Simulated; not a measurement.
# Pb2La2Se2O2, r2SCAN: a self-consistent calculation at fixed positions

Program: an electronic-structure code (development build), plane waves with its own PAW datasets. The cell is a known structure type with other elements put in, at an estimated volume. It was generated, and needn't be a real material.

## Input

Lengths are in Å, energies in eV and positions fractional. Keys for the starting density, mixing and convergence are left out.

```yaml
crystal:
  lattice:
    - [4.371525, 0.0, 0.0]
    - [0.0, 4.371525, 0.0]
    - [0.0, 0.0, 9.455952]
  atoms:
    - { symbol: Pb, position: [0.25, 0.75, 0.5] }
    - { symbol: Pb, position: [0.75, 0.25, 0.5] }
    - { symbol: La, position: [0.25, 0.25, 0.1398] }
    - { symbol: La, position: [0.75, 0.75, 0.8602] }
    - { symbol: Se, position: [0.25, 0.25, 0.6698] }
    - { symbol: Se, position: [0.75, 0.75, 0.3302] }
    - { symbol: O, position: [0.25, 0.75, 0.0] }
    - { symbol: O, position: [0.75, 0.25, 0.0] }
kpoints:
  mp_grid: { grid: [4, 4, 2], shift: [0.5, 0.5, 0.0] }
magnetization:
  spin_polarized: false
scf:
  occupations: { method: fermi_dirac, width: 0.1066 }
  lower_state_search: "off"
hamiltonian:
  pseudopotentials: { kind: paw }
  xc: r2scan
basis:
  ecutwfc: 500
```

## Result

- Free energy: -48470.8998 eV per cell, -6058.8625 eV per atom (its zero depends on the PAW datasets)
- Energy extrapolated to zero smearing: -48470.8520 eV per cell
- Valence electrons: 94
- k-points at the start of the run: 6
- Spin: not polarised

Electrons near each atom are the smooth valence density's integral over a sphere (radii in Å: Pb 1.40, La 1.40, Se 1.40, O 0.95). The spheres may overlap, only waves up to 11 Å⁻¹ are summed, and the values aren't ionic charges.

| Atom | Electrons |
|---|---|
| Pb 1 | 12.24 |
| Pb 2 | 12.24 |
| La 3 | 8.07 |
| La 4 | 8.07 |
| Se 5 | 15.27 |
| Se 6 | 15.27 |
| O 7 | 5.62 |
| O 8 | 5.62 |

Long-wave Fourier components of the smooth valence density, as its integral over the cell times exp(-iG·r), in electrons:

| h k l | d, Å | Re | Im |
|---|---|---|---|
| 0 0 1 | 9.456 | -16.5 | 0.00 |
| 0 0 2 | 4.728 | 15.2 | 0.00 |
| 0 1 1 | 3.968 | 13.3 | 0.00 |
| 0 1 -1 | 3.968 | -13.3 | 0.00 |
| 1 0 1 | 3.968 | 13.3 | 0.00 |
| 1 0 -1 | 3.968 | -13.3 | 0.00 |
| 0 1 2 | 3.210 | -27.9 | 0.00 |
| 0 1 -2 | 3.210 | 27.9 | 0.00 |
| 1 0 2 | 3.210 | -27.9 | 0.00 |
| 1 0 -2 | 3.210 | 27.9 | 0.00 |
| 0 0 3 | 3.152 | 8.72 | 0.00 |
| 1 1 0 | 3.091 | -5.95 | 0.00 |
| 1 -1 0 | 3.091 | 5.95 | 0.00 |
| 1 1 1 | 2.938 | -0.06 | 0.00 |

This state isn't known to be the ground state.
